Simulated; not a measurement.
# Ag4O6P2, a composed functional: a self-consistent calculation at fixed positions

Program: an electronic-structure code (development build), plane waves with its own PAW datasets. The cell is a known structure type with other elements put in, then strained and with its atoms displaced. It was generated, and needn't be a real material.

## Input

Lengths are in Å, energies in eV and positions fractional. Keys for the starting density, mixing and convergence are left out.

```yaml
crystal:
  lattice:
    - [5.208298, -0.044659, 0.04483]
    - [-0.087928, 10.250922, -0.162828]
    - [-0.089448, -0.054423, 3.509926]
  atoms:
    - { symbol: Ag, position: [0.201597, 0.077064, 0.203564] }
    - { symbol: Ag, position: [0.803093, 0.586164, 0.78139] }
    - { symbol: Ag, position: [0.800428, 0.92774, 0.754257] }
    - { symbol: Ag, position: [0.219397, 0.421091, 0.211377] }
    - { symbol: O, position: [0.976608, 0.256189, 0.900093] }
    - { symbol: O, position: [0.009987, 0.752155, 0.13441] }
    - { symbol: O, position: [0.411892, 0.636134, 0.335352] }
    - { symbol: O, position: [0.595446, 0.137738, 0.643225] }
    - { symbol: O, position: [0.60134, 0.359115, 0.666378] }
    - { symbol: O, position: [0.391633, 0.868644, 0.375079] }
    - { symbol: P, position: [0.261307, 0.751402, 0.213608] }
    - { symbol: P, position: [0.720114, 0.247518, 0.718756] }
kpoints:
  mp_grid: { grid: [4, 2, 5], shift: [0.5, 0.5, 0.0] }
magnetization:
  spin_polarized: false
scf:
  occupations: { method: fermi_dirac, width: 0.0794 }
  lower_state_search: "off"
hamiltonian:
  pseudopotentials: { kind: paw }
  xc: { exchange: r2scan, correlation: pbesol }
basis:
  ecutwfc: 500
```

## Result

- Free energy: -35384.9217 eV per cell, -2948.7435 eV per atom (its zero depends on the PAW datasets)
- Energy extrapolated to zero smearing: -35384.9110 eV per cell
- Valence electrons: 122
- k-points at the start of the run: 20
- Spin: not polarised

Electrons near each atom are the smooth valence density's integral over a sphere (radii in Å: Ag 1.40, O 0.95, P 1.39). The spheres may overlap, only waves up to 11 Å⁻¹ are summed, and the values aren't ionic charges.

| Atom | Electrons |
|---|---|
| Ag 1 | 17.83 |
| Ag 2 | 17.81 |
| Ag 3 | 17.82 |
| Ag 4 | 17.82 |
| O 5 | 5.94 |
| O 6 | 6.12 |
| O 7 | 5.89 |
| O 8 | 6.17 |
| O 9 | 6.14 |
| O 10 | 5.94 |
| P 11 | 10.06 |
| P 12 | 11.26 |

Long-wave Fourier components of the smooth valence density, as its integral over the cell times exp(-iG·r), in electrons:

| h k l | d, Å | Re | Im |
|---|---|---|---|
| 0 1 0 | 10.246 | 1.05 | -0.02 |
| 1 0 0 | 5.207 | 10.7 | -0.26 |
| 0 2 0 | 5.123 | 15.4 | -0.78 |
| 1 -1 0 | 4.676 | 13.7 | -1.24 |
| 1 1 0 | 4.609 | -10.8 | 2.18 |
| 1 -2 0 | 3.685 | -0.12 | -0.64 |
| 1 2 0 | 3.620 | 4.22 | -2.40 |
| 0 0 1 | 3.509 | 6.23 | 0.44 |
| 0 3 0 | 3.415 | 4.71 | 0.61 |
| 0 1 -1 | 3.352 | 0.61 | -2.83 |
| 0 1 1 | 3.288 | -5.77 | -0.98 |
| 0 2 -1 | 2.939 | -0.25 | -2.47 |
| 1 0 -1 | 2.934 | 76.2 | -4.50 |
| 1 0 1 | 2.887 | -40.3 | -2.92 |

This state isn't known to be the ground state.
